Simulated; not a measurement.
# YbNi2Ge2, PBE: a self-consistent calculation at fixed positions

Program: an electronic-structure code (development build), plane waves with its own PAW datasets. The cell is a known structure type with other elements put in, then strained and with its atoms displaced. It was generated, and needn't be a real material.

## Input

Lengths are in Å, energies in eV and positions fractional. Keys for the starting density, mixing and convergence are left out.

```yaml
crystal:
  lattice:
    - [0.041515, 4.21794, -0.032406]
    - [4.058191, 0.041515, -0.001471]
    - [2.051626, 2.168788, -5.117975]
  atoms:
    - { symbol: Yb, position: [0.012242, 0.992304, 0.000129] }
    - { symbol: Ni, position: [0.749809, 0.217042, 0.516384] }
    - { symbol: Ni, position: [0.260971, 0.781193, 0.462571] }
    - { symbol: Ge, position: [0.38839, 0.397344, 0.230135] }
    - { symbol: Ge, position: [0.625181, 0.626739, 0.756463] }
kpoints:
  mp_grid: { grid: [5, 5, 4], shift: [0.5, 0.0, 0.0] }
magnetization:
  spin_polarized: false
scf:
  occupations: { method: fermi_dirac }
  lower_state_search: "off"
hamiltonian:
  pseudopotentials: { kind: paw }
  xc: pbe
basis:
  ecutwfc: 420
```

## Result

- Free energy: -34066.9602 eV per cell, -6813.3920 eV per atom (its zero depends on the PAW datasets)
- Energy extrapolated to zero smearing: -34066.8574 eV per cell
- Valence electrons: 88
- k-points at the start of the run: 51
- Spin: not polarised

Electrons near each atom are the smooth valence density's integral over a sphere (radii in Å: Yb 1.40, Ni 1.38, Ge 1.40). The spheres may overlap, only waves up to 11 Å⁻¹ are summed, and the values aren't ionic charges.

| Atom | Electrons |
|---|---|
| Yb 1 | 22.01 |
| Ni 2 | 17.68 |
| Ni 3 | 17.67 |
| Ge 4 | 13.24 |
| Ge 5 | 13.23 |

Long-wave Fourier components of the smooth valence density, as the integral over the cell of the density times exp(-iG·r), in electrons:

| h k l | d, Å | Re | Im |
|---|---|---|---|
| 0 0 1 | 5.101 | -9.37 | -2.05 |
| 1 0 1 | 3.918 | -1.62 | -1.59 |
| 1 0 0 | 3.876 | 1.38 | -0.72 |
| 0 1 1 | 3.771 | 1.85 | 1.34 |
| 0 1 0 | 3.770 | 8.19 | 2.17 |
| 1 1 1 | 2.954 | 8.38 | -2.97 |
| 1 -1 0 | 2.895 | 8.45 | -0.33 |
| 1 0 2 | 2.667 | 33.9 | 0.02 |
| 1 0 -1 | 2.627 | 31.0 | -2.59 |
| 0 1 2 | 2.607 | 22.7 | 0.31 |
| 0 1 -1 | 2.606 | 16.2 | 0.05 |
| 1 1 2 | 2.568 | 40.6 | 2.12 |
| 0 0 2 | 2.550 | 20.7 | 1.61 |
| 1 1 0 | 2.544 | 40.7 | -1.31 |

This state isn't known to be the ground state. Spin polarisation was switched off, and a magnetic state may lie much lower.
